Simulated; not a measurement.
# N2H8Cl2Sb4, a composed functional: a self-consistent calculation at fixed positions

Program: an electronic-structure code (development build), plane waves with its own PAW datasets. The cell is a known structure type with other elements put in, then strained and with its atoms displaced. It was generated, and needn't be a real material.

## Input

Lengths are in Å, energies in eV and positions fractional. Keys for the starting density, mixing and convergence are left out.

```yaml
crystal:
  lattice:
    - [7.375506, -0.039585, -0.00631]
    - [-0.039585, 7.516078, -0.067227]
    - [-0.003755, -0.040004, 4.402538]
  atoms:
    - { symbol: "N", position: [0.989778, 0.99156, 0.527341] }
    - { symbol: "N", position: [0.512117, 0.499487, 0.490384] }
    - { symbol: H, position: [0.035744, 0.121927, 0.326981] }
    - { symbol: H, position: [0.101693, 0.955587, 0.668914] }
    - { symbol: H, position: [0.952627, 0.87957, 0.326547] }
    - { symbol: H, position: [0.910294, 0.036009, 0.689229] }
    - { symbol: H, position: [0.545545, 0.373686, 0.679472] }
    - { symbol: H, position: [0.612576, 0.533378, 0.286599] }
    - { symbol: H, position: [0.462182, 0.59719, 0.672148] }
    - { symbol: H, position: [0.385321, 0.447999, 0.335024] }
    - { symbol: Cl, position: [0.004073, 0.496375, 0.886562] }
    - { symbol: Cl, position: [0.507077, 0.019632, 0.108592] }
    - { symbol: Sb, position: [0.342196, 0.845052, 0.886001] }
    - { symbol: Sb, position: [0.865494, 0.652275, 0.113114] }
    - { symbol: Sb, position: [0.62647, 0.13836, 0.869057] }
    - { symbol: Sb, position: [0.141946, 0.359571, 0.130002] }
kpoints:
  mp_grid: { grid: [3, 3, 4], shift: [0.5, 0.0, 0.0] }
magnetization:
  spin_polarized: false
scf:
  occupations: { method: cold, width: 0.0207 }
  lower_state_search: "off"
hamiltonian:
  pseudopotentials: { kind: paw }
  xc: { exchange: { pbe: 0.24, b88: 0.76 }, correlation: lyp }
basis:
  ecutwfc: 420
```

## Result

- Free energy: -29017.8685 eV per cell, -1813.6168 eV per atom (its zero depends on the PAW datasets)
- Energy extrapolated to zero smearing: -29017.8684 eV per cell
- Valence electrons: 92
- k-points at the start of the run: 19
- Spin: not polarised

Electrons near each atom are the smooth valence density's integral over a sphere (radii in Å: N 1.02, H 0.66, Cl 1.28, Sb 1.40). The spheres may overlap, only waves up to 11 Å⁻¹ are summed, and the values aren't ionic charges.

| Atom | Electrons |
|---|---|
| N 1 | 5.32 |
| N 2 | 5.12 |
| H 3 | 0.59 |
| H 4 | 0.89 |
| H 5 | 0.69 |
| H 6 | 1.04 |
| H 7 | 0.65 |
| H 8 | 0.71 |
| H 9 | 0.78 |
| H 10 | 0.72 |
| Cl 11 | 7.67 |
| Cl 12 | 8.05 |
| Sb 13 | 13.56 |
| Sb 14 | 13.99 |
| Sb 15 | 14.59 |
| Sb 16 | 14.06 |

Long-wave Fourier components of the smooth valence density, as its integral over the cell times exp(-iG·r), in electrons:

| h k l | d, Å | Re | Im |
|---|---|---|---|
| 0 1 0 | 7.515 | -0.18 | 0.60 |
| 1 0 0 | 7.375 | 0.74 | -1.26 |
| 1 -1 0 | 5.292 | -16.5 | -1.73 |
| 1 1 0 | 5.236 | -15.9 | 3.59 |
| 0 0 1 | 4.402 | 29.5 | 0.60 |
| 0 1 -1 | 3.829 | 0.31 | -12.2 |
| 1 0 -1 | 3.783 | 0.69 | 11.0 |
| 1 0 1 | 3.777 | -0.11 | -13.9 |
| 0 1 1 | 3.769 | -0.44 | 15.0 |
| 0 2 0 | 3.757 | 7.96 | -0.37 |
| 2 0 0 | 3.688 | 11.6 | -1.42 |
| 1 -1 1 | 3.403 | -24.7 | -17.9 |
| 1 1 -1 | 3.393 | -25.2 | -16.8 |
| 1 -1 -1 | 3.365 | -26.9 | 15.5 |

This state isn't known to be the ground state.
